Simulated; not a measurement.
# Cs2O4H6, a composed functional: a self-consistent calculation at fixed positions

Program: an electronic-structure code (development build), plane waves with its own PAW datasets. The cell is strained, with displaced atoms. It was generated, and needn't be a real material.

## Input

Lengths are in Å, energies in eV and positions fractional. Keys for the starting density, mixing and convergence are left out.

```yaml
crystal:
  lattice:
    - [0.074081, 4.436111, -0.021139]
    - [4.478225, 0.074081, 0.024473]
    - [2.232956, 2.292408, -7.99288]
  atoms:
    - { symbol: Cs, position: [0.912474, 0.113772, 0.736711] }
    - { symbol: Cs, position: [0.113087, 0.859138, 0.240114] }
    - { symbol: O, position: [0.691491, 0.457839, 0.091867] }
    - { symbol: O, position: [0.46335, 0.70255, 0.579351] }
    - { symbol: O, position: [0.284367, 0.524647, 0.926141] }
    - { symbol: O, position: [0.529364, 0.311059, 0.419407] }
    - { symbol: H, position: [0.611475, 0.37118, 0.266081] }
    - { symbol: H, position: [0.388464, 0.662218, 0.734687] }
    - { symbol: H, position: [0.516678, 0.491949, 0.008375] }
    - { symbol: H, position: [0.483195, 2.0e-06, 0.498052] }
    - { symbol: H, position: [0.997556, 0.528475, 0.992689] }
    - { symbol: H, position: [0.511444, 0.512684, 0.500275] }
kpoints:
  mp_grid: { grid: [4, 4, 3], shift: [0.5, 0.5, 0.5] }
magnetization:
  spin_polarized: false
scf:
  occupations: { method: fermi_dirac, width: 0.0291 }
  lower_state_search: "off"
hamiltonian:
  pseudopotentials: { kind: paw }
  xc:
    exchange: { pbe: { weight: 1.0, kappa: 0.609, mu: 0.2717 } }
    correlation: pbe
basis:
  ecutwfc: 420
```

## Result

- Free energy: -13800.9419 eV per cell, -1150.0785 eV per atom (its zero depends on the PAW datasets)
- Energy extrapolated to zero smearing: -13800.9419 eV per cell
- Valence electrons: 48
- k-points at the start of the run: 24
- Spin: not polarised

Electrons near each atom are the smooth valence density's integral over a sphere (radii in Å: Cs 1.40, O 0.95, H 0.66). The spheres may overlap, only waves up to 11 Å⁻¹ are summed, and the values aren't ionic charges.

| Atom | Electrons |
|---|---|
| Cs 1 | 6.68 |
| Cs 2 | 6.68 |
| O 3 | 5.72 |
| O 4 | 5.75 |
| O 5 | 5.66 |
| O 6 | 5.74 |
| H 7 | 0.68 |
| H 8 | 0.61 |
| H 9 | 0.74 |
| H 10 | 0.61 |
| H 11 | 0.67 |
| H 12 | 0.78 |

Long-wave Fourier components of the smooth valence density, as its integral over the cell times exp(-iG·r), in electrons:

| h k l | d, Å | Re | Im |
|---|---|---|---|
| 0 0 1 | 7.994 | -0.35 | -0.67 |
| 0 1 0 | 4.323 | -9.22 | 0.38 |
| 0 1 1 | 4.298 | -7.21 | 1.35 |
| 1 0 1 | 4.284 | 8.93 | 0.52 |
| 1 0 0 | 4.262 | -7.78 | -1.10 |
| 0 0 2 | 3.997 | 3.03 | -1.87 |
| 0 1 -1 | 3.446 | -5.65 | -1.27 |
| 1 0 2 | 3.425 | -6.45 | -0.70 |
| 0 1 2 | 3.409 | -6.01 | -1.04 |
| 1 0 -1 | 3.392 | 5.00 | -1.46 |
| 1 1 1 | 3.204 | 0.58 | 0.16 |
| 1 -1 0 | 3.099 | 2.82 | -0.26 |
| 1 1 0 | 2.975 | 15.8 | 0.37 |
| 1 1 2 | 2.973 | -15.4 | -0.99 |

This state isn't known to be the ground state.
